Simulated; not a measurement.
# P2Fe2Se6, ωPBEh: a self-consistent calculation at fixed positions

Program: an electronic-structure code (development build), plane waves with its own PAW datasets. The cell is a known structure type with other elements put in, at an estimated volume. It was generated, and needn't be a real material.

## Input

Lengths are in Å, energies in eV and positions fractional. Keys for the starting density, mixing and convergence are left out.

```yaml
crystal:
  lattice:
    - [6.271729, 0.0, 0.0]
    - [3.135864, -5.432539, 0.0]
    - [2.116502, 0.0, -6.837336]
  atoms:
    - { symbol: P, position: [0.0571, 0.0, 0.8292] }
    - { symbol: P, position: [0.9429, 0.0, 0.1708] }
    - { symbol: Fe, position: [0.3328, 0.3344, 0.0] }
    - { symbol: Fe, position: [0.6672, 0.6656, 0.0] }
    - { symbol: Se, position: [0.7508, 0.0, 0.7526] }
    - { symbol: Se, position: [0.2492, 0.0, 0.2474] }
    - { symbol: Se, position: [0.414, 0.6682, 0.7521] }
    - { symbol: Se, position: [0.9178, 0.6682, 0.2479] }
    - { symbol: Se, position: [0.586, 0.3318, 0.2479] }
    - { symbol: Se, position: [0.0822, 0.3318, 0.7521] }
kpoints:
  mp_grid: { grid: [2, 2, 2], shift: [0, 0, 0] }
magnetization:
  spin_polarized: false
scf:
  occupations: { method: fermi_dirac }
hamiltonian:
  pseudopotentials: { kind: paw }
  xc: wpbeh
basis:
  ecutwfc: 420
```

## Result

The hybrid ran on the mesh above. Its free energy and density were then corrected to a 4×4×3 mesh, by adding the change that a PBE run showed between the two meshes.

- Free energy: -43294.0103 eV per cell, -4329.4010 eV per atom (its zero depends on the PAW datasets)
- Valence electrons: 138
- k-points at the start of the run: 6
- Spin: not polarised

Electrons near each atom are the smooth valence density's integral over a sphere (radii in Å: P 1.39, Fe 1.40, Se 1.40). The spheres may overlap, only waves up to 11 Å⁻¹ are summed, and the values aren't ionic charges.

| Atom | Electrons |
|---|---|
| P 1 | 5.22 |
| P 2 | 5.22 |
| Fe 3 | 15.14 |
| Fe 4 | 15.14 |
| Se 5 | 15.11 |
| Se 6 | 15.11 |
| Se 7 | 15.11 |
| Se 8 | 15.11 |
| Se 9 | 15.11 |
| Se 10 | 15.11 |

Long-wave Fourier components of the smooth valence density, as the integral over the cell of the density times exp(-iG·r), in electrons:

| h k l | d, Å | Re | Im |
|---|---|---|---|
| 0 0 1 | 6.837 | 34.7 | 0.00 |
| 0 1 0 | 5.433 | -6.90 | 0.00 |
| 1 0 0 | 5.247 | -7.12 | 0.00 |
| 1 1 0 | 5.247 | -7.12 | 0.00 |
| 1 0 1 | 4.807 | -8.60 | 0.00 |
| 1 1 1 | 4.807 | -8.60 | 0.00 |
| 0 1 1 | 4.253 | -10.6 | 0.00 |
| 0 1 -1 | 4.253 | -10.6 | 0.00 |
| 1 0 -1 | 3.723 | -12.0 | 0.00 |
| 1 1 -1 | 3.723 | -12.0 | 0.00 |
| 0 0 2 | 3.419 | -47.9 | 0.00 |
| 1 0 2 | 3.279 | -13.2 | 0.00 |
| 1 1 2 | 3.279 | -13.2 | 0.00 |
| 2 1 1 | 3.102 | 26.5 | 0.00 |

This state isn't known to be the ground state. Spin polarisation was switched off, and a magnetic state may lie much lower.
